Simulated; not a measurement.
# Mg3Dy, PBE +U: a self-consistent calculation at fixed positions

Program: an electronic-structure code (development build), plane waves with its own PAW datasets. The cell is strained, with displaced atoms. It was generated, and needn't be a real material.

## Input

Lengths are in Å, energies in eV and positions fractional. Keys for the starting density, mixing and convergence are left out.

```yaml
crystal:
  lattice:
    - [0.074008, 3.707534, 3.797496]
    - [3.678116, 0.131765, 3.739739]
    - [3.785146, 3.756808, 0.024735]
  atoms:
    - { symbol: Mg, position: [0.482123, 0.522095, 0.437846] }
    - { symbol: Mg, position: [0.241397, 0.289612, 0.241416] }
    - { symbol: Mg, position: [0.678023, 0.75945, 0.761903] }
    - { symbol: Dy, position: [0.054007, 0.953888, 0.004461] }
kpoints:
  mp_grid: { grid: [4, 4, 4], shift: [0.0, 0.5, 0.5] }
magnetization:
  spin_polarized: true
  magnetic_field: 3.84
scf:
  occupations: { method: fermi_dirac }
hamiltonian:
  pseudopotentials: { kind: paw }
  xc: pbe
  hubbard:
    projectors: all-electron-ortho-atomic
    sites: [{ species: Dy, l: f, u_eff: 6.24 }]
basis:
  ecutwfc: 420
```

## Result

- Free energy: -16375.3870 eV per cell, -4093.8467 eV per atom (its zero depends on the PAW datasets)
- Energy extrapolated to zero smearing: -16375.3460 eV per cell
- Valence electrons: 50
- k-points at the start of the run: 32
- Spin: collinear
- Total spin moment of the cell: about 5.3 μB

Electrons near each atom are the smooth valence density's integral over a sphere (radii in Å: Mg 1.40, Dy 1.40). The spheres may overlap, only waves up to 11 Å⁻¹ are summed, and the values aren't ionic charges. The spin moments are the program's own, from other spheres that don't overlap.

| Atom | Electrons | Spin moment, μB |
|---|---|---|
| Mg 1 | 8.87 | -0.01 |
| Mg 2 | 8.96 | 0.01 |
| Mg 3 | 8.99 | 0.01 |
| Dy 4 | 17.77 | 5.10 |

Eigenvalues of the Hubbard occupation matrices (spin up; spin down):

- Dy 4 4f: 1.00 1.00 1.00 1.00 1.00 1.00 1.00; 0.00 0.00 0.00 0.00 0.01 1.00 1.00

Long-wave Fourier components of the smooth valence density, as its integral over the cell times exp(-iG·r), in electrons:

| h k l | d, Å | Re | Im |
|---|---|---|---|
| 1 1 1 | 4.368 | 11.5 | -3.83 |
| 0 0 1 | 4.329 | 8.87 | -3.59 |
| 1 0 0 | 4.250 | 3.11 | -6.87 |
| 0 1 0 | 4.163 | 4.91 | 5.72 |
| 1 1 0 | 3.755 | 7.24 | -2.40 |
| 0 1 1 | 3.691 | 5.91 | 8.18 |
| 1 0 1 | 3.662 | 5.04 | -5.07 |
| 1 1 2 | 2.666 | 29.3 | 4.40 |
| 2 1 1 | 2.652 | 27.6 | 2.57 |
| 1 0 -1 | 2.645 | 29.5 | -1.92 |
| 1 2 1 | 2.620 | 29.9 | 3.02 |
| 0 1 -1 | 2.593 | 29.0 | -1.76 |
| 1 -1 0 | 2.538 | 27.0 | 0.43 |
| 2 2 1 | 2.275 | -2.09 | -4.44 |

A later search on this cell and these settings reached a lower state, so the state above isn't the ground state. An open f shell has many self-consistent states, and a run often ends in a higher one.
